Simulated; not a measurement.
# P, B3LYP: a self-consistent calculation at fixed positions

Program: an electronic-structure code (development build), plane waves with its own PAW datasets. The system is an isolated atom, molecule or cluster in a periodic box.

## Input

Lengths are in Å, energies in eV and positions fractional. Keys for the starting density, mixing and convergence are left out.

```yaml
crystal:
  lattice:
    - [8.06828, 0.0, 0.0]
    - [0.0, 8.024136, 0.0]
    - [0.0, 0.0, 8.033217]
  atoms:
    - { symbol: P, position: [0.5, 0.5, 0.5], spin: 3.0 }
kpoints:
  mp_grid: { grid: [1, 1, 1], shift: [0, 0, 0] }
magnetization:
  spin_polarized: true
scf:
  occupations: { method: fermi_dirac }
hamiltonian:
  pseudopotentials: { kind: paw }
  xc: b3lyp
basis:
  ecutwfc: 420
```

## Result

- Free energy: -756.9895 eV per cell, -756.9895 eV per atom (its zero depends on the PAW datasets)
- Valence electrons: 5
- k-points at the start of the run: 1
- Spin: collinear
- Total spin moment of the cell: about 3.0 μB

Electrons near each atom are the smooth valence density's integral over a sphere (radii in Å: P 1.39). The spheres may overlap, only waves up to 11 Å⁻¹ are summed, and the values aren't ionic charges. The spin moments are the program's own, from other spheres that don't overlap.

| Atom | Electrons | Spin moment, μB |
|---|---|---|
| P 1 | 3.73 | 3.00 |

Long-wave Fourier components of the smooth valence density, as its integral over the cell times exp(-iG·r), in electrons:

| h k l | d, Å | Re | Im |
|---|---|---|---|
| 1 0 0 | 8.068 | -4.28 | 0.00 |
| 0 0 1 | 8.033 | -4.27 | 0.00 |
| 0 1 0 | 8.024 | -4.27 | 0.00 |
| 1 0 1 | 5.693 | 3.67 | 0.00 |
| 1 0 -1 | 5.693 | 3.67 | 0.00 |
| 1 1 0 | 5.689 | 3.67 | 0.00 |
| 1 -1 0 | 5.689 | 3.67 | 0.00 |
| 0 1 1 | 5.677 | 3.66 | 0.00 |
| 0 1 -1 | 5.677 | 3.66 | 0.00 |
| 1 1 1 | 4.643 | -3.15 | 0.00 |
| 1 1 -1 | 4.643 | -3.15 | 0.00 |
| 1 -1 1 | 4.643 | -3.15 | 0.00 |
| 1 -1 -1 | 4.643 | -3.15 | 0.00 |
| 2 0 0 | 4.034 | 2.72 | 0.00 |

This state isn't known to be the ground state.
